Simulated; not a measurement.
# Sr2Au2Bi2, PBE0: a self-consistent calculation at fixed positions

Program: an electronic-structure code (development build), plane waves with its own PAW datasets. The cell is a known structure type with other elements put in, at an estimated volume. It was generated, and needn't be a real material.

## Input

Lengths are in Å, energies in eV and positions fractional. Keys for the starting density, mixing and convergence are left out.

```yaml
crystal:
  lattice:
    - [4.93265, 0.0, 0.0]
    - [-2.466325, 4.2718, 0.0]
    - [0.0, 0.0, 8.578522]
  atoms:
    - { symbol: Sr, position: [0.0, 0.0, 0.0] }
    - { symbol: Sr, position: [0.0, 0.0, 0.5] }
    - { symbol: Au, position: [0.3333, 0.6667, 0.25] }
    - { symbol: Au, position: [0.6666, 0.3333, 0.75] }
    - { symbol: Bi, position: [0.3333, 0.6667, 0.75] }
    - { symbol: Bi, position: [0.6666, 0.3333, 0.25] }
kpoints:
  mp_grid: { grid: [3, 3, 1], shift: [0, 0, 0] }
magnetization:
  spin_polarized: false
scf:
  occupations: { method: fermi_dirac }
hamiltonian:
  pseudopotentials: { kind: paw }
  xc: pbe0
basis:
  ecutwfc: 420
```

## Result

The hybrid ran on the mesh above. Its free energy and density were then corrected to a 4×4×2 mesh, by adding the change that a PBE run showed between the two meshes.

- Free energy: -58191.1229 eV per cell, -9698.5205 eV per atom (its zero depends on the PAW datasets)
- Valence electrons: 88
- k-points at the start of the run: 4
- Spin: not polarised

Electrons near each atom are the smooth valence density's integral over a sphere (radii in Å: Sr 1.40, Au 1.40, Bi 1.40). The spheres may overlap, only waves up to 11 Å⁻¹ are summed, and the values aren't ionic charges.

| Atom | Electrons |
|---|---|
| Sr 1 | 7.96 |
| Sr 2 | 7.96 |
| Au 3 | 17.84 |
| Au 4 | 17.84 |
| Bi 5 | 12.95 |
| Bi 6 | 12.95 |

Long-wave Fourier components of the smooth valence density, as its integral over the cell times exp(-iG·r), in electrons:

| h k l | d, Å | Re | Im |
|---|---|---|---|
| 0 0 2 | 4.289 | -38.2 | 0.00 |
| 1 0 0 | 4.272 | -12.9 | -0.01 |
| 1 -1 0 | 4.272 | -12.9 | -0.01 |
| 0 1 0 | 4.272 | -12.9 | 0.00 |
| 1 0 1 | 3.824 | -7.10 | 0.00 |
| 1 0 -1 | 3.824 | 7.10 | 0.00 |
| 1 -1 1 | 3.824 | 7.10 | 0.00 |
| 1 -1 -1 | 3.824 | -7.10 | 0.00 |
| 0 1 1 | 3.824 | 7.10 | 0.00 |
| 0 1 -1 | 3.824 | -7.10 | 0.00 |
| 1 0 2 | 3.027 | 29.0 | 0.01 |
| 1 0 -2 | 3.027 | 29.0 | 0.01 |
| 1 -1 2 | 3.027 | 29.0 | 0.01 |
| 1 -1 -2 | 3.027 | 29.0 | 0.01 |

This state isn't known to be the ground state.
